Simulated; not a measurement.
# Ga2CaCu2, a composed functional: a self-consistent calculation at fixed positions

Program: an electronic-structure code (development build), plane waves with its own PAW datasets. The cell is a known structure type with other elements put in, at an estimated volume. It was generated, and needn't be a real material.

## Input

Lengths are in Å, energies in eV and positions fractional. Keys for the starting density, mixing and convergence are left out.

```yaml
crystal:
  lattice:
    - [0.0, 4.145549, 0.0]
    - [4.145549, 0.0, 0.0]
    - [2.072775, 2.072775, -5.13063]
  atoms:
    - { symbol: Ga, position: [0.384, 0.384, 0.232] }
    - { symbol: Ga, position: [0.616, 0.616, 0.768] }
    - { symbol: Ca, position: [0.0, 0.0, 0.0] }
    - { symbol: Cu, position: [0.75, 0.25, 0.5] }
    - { symbol: Cu, position: [0.25, 0.75, 0.5] }
kpoints:
  mp_grid: { grid: [5, 5, 4], shift: [0.5, 0.5, 0.0] }
magnetization:
  spin_polarized: false
scf:
  occupations: { method: fermi_dirac }
  lower_state_search: "off"
hamiltonian:
  pseudopotentials: { kind: paw }
  xc: { exchange: r2scan, correlation: pbe }
basis:
  ecutwfc: 500
```

## Result

- Free energy: -22663.6414 eV per cell, -4532.7283 eV per atom (its zero depends on the PAW datasets)
- Energy extrapolated to zero smearing: -22663.5928 eV per cell
- Valence electrons: 74
- k-points at the start of the run: 33
- Spin: not polarised

Electrons near each atom are the smooth valence density's integral over a sphere (radii in Å: Ga 1.40, Ca 1.40, Cu 1.40). The spheres may overlap, only waves up to 11 Å⁻¹ are summed, and the values aren't ionic charges.

| Atom | Electrons |
|---|---|
| Ga 1 | 12.39 |
| Ga 2 | 12.39 |
| Ca 3 | 8.41 |
| Cu 4 | 18.71 |
| Cu 5 | 18.71 |

Long-wave Fourier components of the smooth valence density, as its integral over the cell times exp(-iG·r), in electrons:

| h k l | d, Å | Re | Im |
|---|---|---|---|
| 0 0 1 | 5.131 | -24.1 | 0.00 |
| 0 1 1 | 3.844 | -8.62 | 0.00 |
| 1 0 1 | 3.844 | -8.62 | 0.00 |
| 0 1 0 | 3.844 | -8.62 | 0.00 |
| 1 0 0 | 3.844 | -8.62 | 0.00 |
| 1 1 1 | 2.931 | -5.45 | 0.00 |
| 1 -1 0 | 2.931 | -5.45 | 0.00 |
| 0 1 2 | 2.638 | 14.7 | 0.00 |
| 1 0 2 | 2.638 | 14.7 | 0.00 |
| 0 1 -1 | 2.638 | 14.7 | 0.00 |
| 1 0 -1 | 2.638 | 14.7 | 0.00 |
| 0 0 2 | 2.565 | 15.6 | 0.00 |
| 1 1 2 | 2.545 | 33.4 | 0.00 |
| 1 -1 1 | 2.545 | 33.4 | 0.00 |

This state isn't known to be the ground state.
